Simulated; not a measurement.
# PbVO3, a composed functional: a self-consistent calculation at fixed positions

Program: an electronic-structure code (development build), plane waves with its own PAW datasets. The cell is strained, with displaced atoms. It was generated, and needn't be a real material.

## Input

Lengths are in Å, energies in eV and positions fractional. Keys for the starting density, mixing and convergence are left out.

```yaml
crystal:
  lattice:
    - [3.803286, 0.057062, 0.028396]
    - [0.057062, 3.832557, 0.015539]
    - [0.035041, 0.019175, 4.683067]
  atoms:
    - { symbol: Pb, position: [0.004271, 0.001897, 0.004143], spin: 0.0 }
    - { symbol: V, position: [0.4957, 0.493577, 0.571352], spin: 2.0 }
    - { symbol: O, position: [0.506653, 0.499572, 0.20831], spin: 0.0 }
    - { symbol: O, position: [0.507561, 0.000172, 0.686081], spin: 0.0 }
    - { symbol: O, position: [0.000957, 0.493289, 0.686868], spin: 0.0 }
kpoints:
  mp_grid: { grid: [3, 3, 2], shift: [0, 0, 0] }
magnetization:
  spin_polarized: true
scf:
  occupations: { method: fermi_dirac }
hamiltonian:
  pseudopotentials: { kind: paw }
  xc: { exchange: pbesol, correlation: pbesol, exx: { coeff: 0.052 } }
basis:
  ecutwfc: 420
```

## Result

The hybrid ran on the mesh above. Its free energy and density were then corrected to a 5×5×4 mesh, by adding the change that a PBEsol run showed between the two meshes.

- Free energy: -16335.9447 eV per cell, -3267.1889 eV per atom (its zero depends on the PAW datasets)
- Valence electrons: 45
- k-points at the start of the run: 10
- Spin: collinear
- Total spin moment of the cell: about 1.0 μB

Electrons near each atom are the smooth valence density's integral over a sphere (radii in Å: Pb 1.40, V 1.40, O 0.95). The spheres may overlap, only waves up to 11 Å⁻¹ are summed, and the values aren't ionic charges. The spin moments are the program's own, from other spheres that don't overlap.

| Atom | Electrons | Spin moment, μB |
|---|---|---|
| Pb 1 | 11.90 | 0.01 |
| V 2 | 13.31 | 0.71 |
| O 3 | 5.64 | -0.07 |
| O 4 | 5.68 | 0.01 |
| O 5 | 5.68 | 0.01 |

Long-wave Fourier components of the smooth valence density, as the integral over the cell of the density times exp(-iG·r), in electrons:

| h k l | d, Å | Re | Im |
|---|---|---|---|
| 0 0 1 | 4.683 | -1.84 | 8.91 |
| 0 1 0 | 3.831 | -5.25 | -0.72 |
| 1 0 0 | 3.802 | -5.25 | -0.08 |
| 0 1 1 | 2.977 | 13.9 | 0.84 |
| 1 0 1 | 2.973 | 13.7 | 0.55 |
| 0 1 -1 | 2.954 | 13.2 | -0.27 |
| 1 0 -1 | 2.930 | 13.4 | -0.59 |
| 1 1 0 | 2.740 | 10.1 | 0.16 |
| 1 -1 0 | 2.659 | 9.85 | 0.01 |
| 1 1 1 | 2.382 | 2.96 | -8.40 |
| 1 1 -1 | 2.348 | 3.64 | 6.90 |
| 0 0 2 | 2.341 | 1.47 | -12.7 |
| 1 -1 1 | 2.317 | 2.73 | -7.64 |
| 1 -1 -1 | 2.308 | 3.57 | 7.24 |

This state isn't known to be the ground state. The atoms' spin moments are those before the correction to the finer mesh. A hybrid can settle in a wrong state on a partly filled d or f shell, so these values are doubtful.
